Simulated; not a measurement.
# Ca3NP, a composed functional: a self-consistent calculation at fixed positions

Program: an electronic-structure code (development build), plane waves with its own PAW datasets. The cell is strained, with displaced atoms. It was generated, and needn't be a real material.

## Input

Lengths are in Å, energies in eV and positions fractional. Keys for the starting density, mixing and convergence are left out.

```yaml
crystal:
  lattice:
    - [4.798292, 0.051257, -0.050684]
    - [0.051257, 4.795693, -0.022918]
    - [-0.050684, -0.022918, 4.68929]
  atoms:
    - { symbol: Ca, position: [0.001109, 0.488458, 0.516287] }
    - { symbol: Ca, position: [0.492247, 0.997655, 0.490718] }
    - { symbol: Ca, position: [0.497798, 0.494726, 0.000905] }
    - { symbol: "N", position: [0.517243, 0.507008, 0.50557] }
    - { symbol: P, position: [0.01004, 0.998045, 0.993048] }
kpoints:
  mp_grid: { grid: [4, 4, 4], shift: [0.5, 0.0, 0.5] }
magnetization:
  spin_polarized: false
scf:
  occupations: { method: gaussian, width: 0.1655 }
  lower_state_search: "off"
hamiltonian:
  pseudopotentials: { kind: paw }
  xc: { exchange: rpbe, correlation: pbe }
basis:
  ecutwfc: 420
```

## Result

- Free energy: -6612.9129 eV per cell, -1322.5826 eV per atom (its zero depends on the PAW datasets)
- Energy extrapolated to zero smearing: -6612.9129 eV per cell
- Valence electrons: 40
- k-points at the start of the run: 32
- Spin: not polarised

Electrons near each atom are the smooth valence density's integral over a sphere (radii in Å: Ca 1.40, N 1.02, P 1.39). The spheres may overlap, only waves up to 11 Å⁻¹ are summed, and the values aren't ionic charges.

| Atom | Electrons |
|---|---|
| Ca 1 | 8.55 |
| Ca 2 | 8.54 |
| Ca 3 | 8.58 |
| N 4 | 4.83 |
| P 5 | 4.29 |

Long-wave Fourier components of the smooth valence density, as its integral over the cell times exp(-iG·r), in electrons:

| h k l | d, Å | Re | Im |
|---|---|---|---|
| 1 0 0 | 4.797 | -8.62 | -0.26 |
| 0 1 0 | 4.795 | -8.62 | -0.44 |
| 0 0 1 | 4.688 | -8.57 | 0.61 |
| 1 1 0 | 3.428 | 0.20 | -1.25 |
| 1 0 -1 | 3.389 | 0.17 | -1.32 |
| 0 1 -1 | 3.368 | 0.06 | 0.99 |
| 1 -1 0 | 3.356 | 0.15 | -0.27 |
| 0 1 1 | 3.337 | 0.11 | -0.98 |
| 1 0 1 | 3.318 | 0.04 | 0.66 |
| 1 1 -1 | 2.796 | 14.0 | 1.44 |
| 1 -1 -1 | 2.740 | 13.7 | -0.15 |
| 1 1 1 | 2.739 | 13.8 | 1.25 |
| 1 -1 1 | 2.718 | 13.5 | -0.31 |
| 2 0 0 | 2.398 | 17.2 | -0.21 |

This state isn't known to be the ground state.
